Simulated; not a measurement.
# K2SnCl6, a composed functional: a self-consistent calculation at fixed positions

Program: an electronic-structure code (development build), plane waves with its own PAW datasets. The cell is strained, with displaced atoms. It was generated, and needn't be a real material.

## Input

Lengths are in Å, energies in eV and positions fractional. Keys for the starting density, mixing and convergence are left out.

```yaml
crystal:
  lattice:
    - [-0.011451, 4.849602, 4.849664]
    - [4.847091, -0.010638, 4.848851]
    - [4.841776, 4.843474, -0.005323]
  atoms:
    - { symbol: K, position: [0.259319, 0.227534, 0.265485] }
    - { symbol: K, position: [0.752653, 0.740902, 0.740977] }
    - { symbol: Sn, position: [0.951125, 0.026731, 0.02075] }
    - { symbol: Cl, position: [0.743811, 0.261323, 0.224954] }
    - { symbol: Cl, position: [0.243965, 0.794113, 0.24815] }
    - { symbol: Cl, position: [0.270336, 0.752399, 0.7294] }
    - { symbol: Cl, position: [0.817299, 0.241164, 0.738525] }
    - { symbol: Cl, position: [0.293203, 0.25638, 0.730817] }
    - { symbol: Cl, position: [0.767001, 0.764189, 0.283659] }
kpoints:
  mp_grid: { grid: [3, 3, 3], shift: [0.0, 0.0, 0.0] }
magnetization:
  spin_polarized: false
scf:
  occupations: { method: fermi_dirac }
  lower_state_search: "off"
hamiltonian:
  pseudopotentials: { kind: paw }
  xc: { exchange: rpw86, correlation: lyp }
basis:
  ecutwfc: 420
```

## Result

- Free energy: -15771.1857 eV per cell, -1752.3540 eV per atom (its zero depends on the PAW datasets)
- Energy extrapolated to zero smearing: -15771.1856 eV per cell
- Valence electrons: 74
- k-points at the start of the run: 14
- Spin: not polarised

Electrons near each atom are the smooth valence density's integral over a sphere (radii in Å: K 1.40, Sn 1.40, Cl 1.28). The spheres may overlap, only waves up to 11 Å⁻¹ are summed, and the values aren't ionic charges.

| Atom | Electrons |
|---|---|
| K 1 | 7.81 |
| K 2 | 7.81 |
| Sn 3 | 12.85 |
| Cl 4 | 6.41 |
| Cl 5 | 6.22 |
| Cl 6 | 6.20 |
| Cl 7 | 6.45 |
| Cl 8 | 6.20 |
| Cl 9 | 6.36 |

Long-wave Fourier components of the smooth valence density, as its integral over the cell times exp(-iG·r), in electrons:

| h k l | d, Å | Re | Im |
|---|---|---|---|
| 1 0 0 | 5.609 | 11.2 | 2.75 |
| 0 1 0 | 5.608 | 13.7 | -1.98 |
| 0 0 1 | 5.599 | 8.08 | -1.17 |
| 1 1 1 | 5.591 | 14.5 | -0.45 |
| 1 1 0 | 4.852 | 7.60 | -0.77 |
| 1 0 1 | 4.852 | 7.85 | 2.81 |
| 0 1 1 | 4.850 | 7.04 | -7.27 |
| 1 -1 0 | 3.436 | 11.2 | 2.16 |
| 0 1 -1 | 3.432 | 11.6 | 0.90 |
| 1 0 -1 | 3.432 | 10.8 | 4.56 |
| 2 1 1 | 3.429 | 13.3 | 10.4 |
| 1 2 1 | 3.428 | 11.4 | 0.02 |
| 1 1 2 | 3.424 | 11.1 | -3.36 |
| 1 -1 1 | 2.929 | 2.34 | 2.93 |

This state isn't known to be the ground state.
